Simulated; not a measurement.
# K2AlF5, B3LYP5: a self-consistent calculation at fixed positions

Program: an electronic-structure code (development build), plane waves with its own PAW datasets. The cell matches entry 1000479 of the Crystallography Open Database, at 1.011 times its volume per atom.

## Input

Lengths are in Å, energies in eV and positions fractional. Keys for the starting density, mixing and convergence are left out.

```yaml
crystal:
  lattice:
    - [5.986437, 0.0, 0.0]
    - [0.0, 5.986437, 0.0]
    - [0.0, 0.0, 3.712293]
  atoms:
    - { symbol: K, position: [0.0, 0.5, 0.5] }
    - { symbol: K, position: [0.5, 0.0, 0.5] }
    - { symbol: Al, position: [0.0, 0.0, 0.0] }
    - { symbol: F, position: [0.0, 0.0, 0.5] }
    - { symbol: F, position: [0.219, 0.219, 0.0] }
    - { symbol: F, position: [0.781, 0.219, 0.0] }
    - { symbol: F, position: [0.781, 0.781, 0.0] }
    - { symbol: F, position: [0.219, 0.781, 0.0] }
kpoints:
  mp_grid: { grid: [2, 2, 3], shift: [0, 0, 0] }
magnetization:
  spin_polarized: false
scf:
  occupations: { method: fermi_dirac }
hamiltonian:
  pseudopotentials: { kind: paw }
  xc: b3lyp5
basis:
  ecutwfc: 420
```

## Result

The hybrid ran on the mesh above. Its free energy and density were then corrected to a 3×3×5 mesh, by adding the change that a BLYP run showed between the two meshes.

- Free energy: -7686.5146 eV per cell, -960.8143 eV per atom (its zero depends on the PAW datasets)
- Valence electrons: 56
- k-points at the start of the run: 6
- Spin: not polarised

Electrons near each atom are the smooth valence density's integral over a sphere (radii in Å: K 1.40, Al 1.40, F 0.96). The spheres may overlap, only waves up to 11 Å⁻¹ are summed, and the values aren't ionic charges.

| Atom | Electrons |
|---|---|
| K 1 | 7.82 |
| K 2 | 7.82 |
| Al 3 | 3.99 |
| F 4 | 6.84 |
| F 5 | 6.77 |
| F 6 | 6.77 |
| F 7 | 6.77 |
| F 8 | 6.77 |

Long-wave Fourier components of the smooth valence density, as its integral over the cell times exp(-iG·r), in electrons:

| h k l | d, Å | Re | Im |
|---|---|---|---|
| 0 1 0 | 5.986 | 13.6 | 0.00 |
| 1 0 0 | 5.986 | 13.6 | 0.00 |
| 1 1 0 | 4.233 | -4.64 | 0.00 |
| 1 -1 0 | 4.233 | -4.64 | 0.00 |
| 0 0 1 | 3.712 | 7.32 | 0.00 |
| 0 1 1 | 3.155 | -0.82 | 0.00 |
| 0 1 -1 | 3.155 | -0.82 | 0.00 |
| 1 0 1 | 3.155 | -0.82 | 0.00 |
| 1 0 -1 | 3.155 | -0.82 | 0.00 |
| 0 2 0 | 2.993 | -4.59 | 0.00 |
| 2 0 0 | 2.993 | -4.59 | 0.00 |
| 1 1 1 | 2.791 | 5.23 | 0.00 |
| 1 1 -1 | 2.791 | 5.23 | 0.00 |
| 1 -1 1 | 2.791 | 5.23 | 0.00 |

This state isn't known to be the ground state.
